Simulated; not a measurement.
# Si2Ba2Pr2, a composed functional: a self-consistent calculation at fixed positions

Program: an electronic-structure code (development build), plane waves with its own PAW datasets. The cell is a known structure type with other elements put in, at an estimated volume. It was generated, and needn't be a real material.

## Input

Lengths are in Å, energies in eV and positions fractional. Keys for the starting density, mixing and convergence are left out.

```yaml
crystal:
  lattice:
    - [4.71333092, 0.0, 0.0]
    - [-2.35666496, 4.08186521, 0.0]
    - [0.0, 0.0, 8.82828437]
  atoms:
    - { symbol: Si, position: [0.3333, 0.6667, 0.75] }
    - { symbol: Si, position: [0.6666, 0.3333, 0.25] }
    - { symbol: Ba, position: [0.3333, 0.6667, 0.25] }
    - { symbol: Ba, position: [0.6666, 0.3333, 0.75] }
    - { symbol: Pr, position: [0.0, 0.0, 0.0] }
    - { symbol: Pr, position: [0.0, 0.0, 0.5] }
kpoints:
  mp_grid: { grid: [5, 5, 2], shift: [0.0, 0.0, 0.5] }
magnetization:
  spin_polarized: false
scf:
  occupations: { method: methfessel_paxton, width: 0.105 }
  lower_state_search: "off"
hamiltonian:
  pseudopotentials: { kind: paw }
  xc: { exchange: b88, correlation: lda }
basis:
  ecutwfc: 420
```

## Result

- Free energy: -27430.9527 eV per cell, -4571.8255 eV per atom (its zero depends on the PAW datasets)
- Energy extrapolated to zero smearing: -27430.9503 eV per cell
- Valence electrons: 54
- k-points at the start of the run: 9
- Spin: not polarised

Electrons near each atom are the smooth valence density's integral over a sphere (radii in Å: Si 1.40, Ba 1.40, Pr 1.40). The spheres may overlap, only waves up to 11 Å⁻¹ are summed, and the values aren't ionic charges.

| Atom | Electrons |
|---|---|
| Si 1 | 3.43 |
| Si 2 | 3.43 |
| Ba 3 | 7.72 |
| Ba 4 | 7.72 |
| Pr 5 | 10.48 |
| Pr 6 | 10.48 |

Long-wave Fourier components of the smooth valence density, as its integral over the cell times exp(-iG·r), in electrons:

| h k l | d, Å | Re | Im |
|---|---|---|---|
| 0 0 2 | 4.414 | 0.18 | 0.00 |
| 0 1 0 | 4.082 | 8.39 | 0.00 |
| 1 0 0 | 4.082 | 8.39 | 0.00 |
| 1 -1 0 | 4.082 | 8.39 | 0.00 |
| 0 1 1 | 3.705 | 5.01 | 0.00 |
| 0 1 -1 | 3.705 | -5.01 | 0.00 |
| 1 0 1 | 3.705 | -5.01 | 0.00 |
| 1 0 -1 | 3.705 | 5.01 | 0.00 |
| 1 -1 1 | 3.705 | 5.01 | 0.00 |
| 1 -1 -1 | 3.705 | -5.01 | 0.00 |
| 0 1 2 | 2.997 | 15.8 | 0.00 |
| 0 1 -2 | 2.997 | 15.8 | 0.00 |
| 1 0 2 | 2.997 | 15.8 | 0.00 |
| 1 0 -2 | 2.997 | 15.8 | 0.00 |

This state isn't known to be the ground state.
